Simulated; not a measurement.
# C2Yb2, PBE: a self-consistent calculation at fixed positions

Program: an electronic-structure code (development build), plane waves with its own PAW datasets. The cell is a known structure type with other elements put in, then strained and with its atoms displaced. It was generated, and needn't be a real material.

## Input

Lengths are in Å, energies in eV and positions fractional. Keys for the starting density, mixing and convergence are left out.

```yaml
crystal:
  lattice:
    - [-2.203399, 2.868501, 3.278885]
    - [4.433178, 0.010942, 0.008]
    - [2.217874, 2.94052, -3.333183]
  atoms:
    - { symbol: C, position: [0.126833, 0.999451, 0.12537] }
    - { symbol: C, position: [0.871365, 0.000685, 0.86814] }
    - { symbol: Yb, position: [0.723788, 0.21984, 0.2656] }
    - { symbol: Yb, position: [0.25597, 0.751424, 0.73959] }
kpoints:
  mp_grid: { grid: [4, 5, 4], shift: [0.5, 0.5, 0.5] }
magnetization:
  spin_polarized: false
scf:
  occupations: { method: fermi_dirac }
  lower_state_search: "off"
hamiltonian:
  pseudopotentials: { kind: paw }
  xc: pbe
basis:
  ecutwfc: 420
```

## Result

- Free energy: -28091.0649 eV per cell, -7022.7662 eV per atom (its zero depends on the PAW datasets)
- Energy extrapolated to zero smearing: -28090.9840 eV per cell
- Valence electrons: 56
- k-points at the start of the run: 40
- Spin: not polarised

Electrons near each atom are the smooth valence density's integral over a sphere (radii in Å: C 1.06, Yb 1.40). The spheres may overlap, only waves up to 11 Å⁻¹ are summed, and the values aren't ionic charges.

| Atom | Electrons |
|---|---|
| C 1 | 3.75 |
| C 2 | 3.75 |
| Yb 3 | 22.00 |
| Yb 4 | 22.00 |

Long-wave Fourier components of the smooth valence density, as its integral over the cell times exp(-iG·r), in electrons:

| h k l | d, Å | Re | Im |
|---|---|---|---|
| 0 0 1 | 4.407 | 1.11 | 0.14 |
| 1 0 0 | 4.326 | 0.37 | -0.23 |
| 0 1 0 | 3.690 | 9.31 | 0.31 |
| 1 -1 -1 | 3.677 | 8.73 | -0.12 |
| 0 1 1 | 3.533 | -31.9 | -2.58 |
| 1 -1 0 | 3.515 | -32.0 | 0.98 |
| 1 0 -1 | 3.310 | -28.8 | -2.81 |
| 1 0 1 | 2.904 | 31.6 | 1.51 |
| 0 1 -1 | 2.427 | 30.3 | 2.95 |
| 1 -1 -2 | 2.425 | 30.5 | 0.09 |
| 1 1 0 | 2.405 | 29.8 | 4.27 |
| 2 -1 -1 | 2.393 | 30.0 | 1.46 |
| 0 1 2 | 2.295 | 1.51 | 0.08 |
| 1 -1 1 | 2.289 | 1.92 | -0.11 |

This state isn't known to be the ground state.
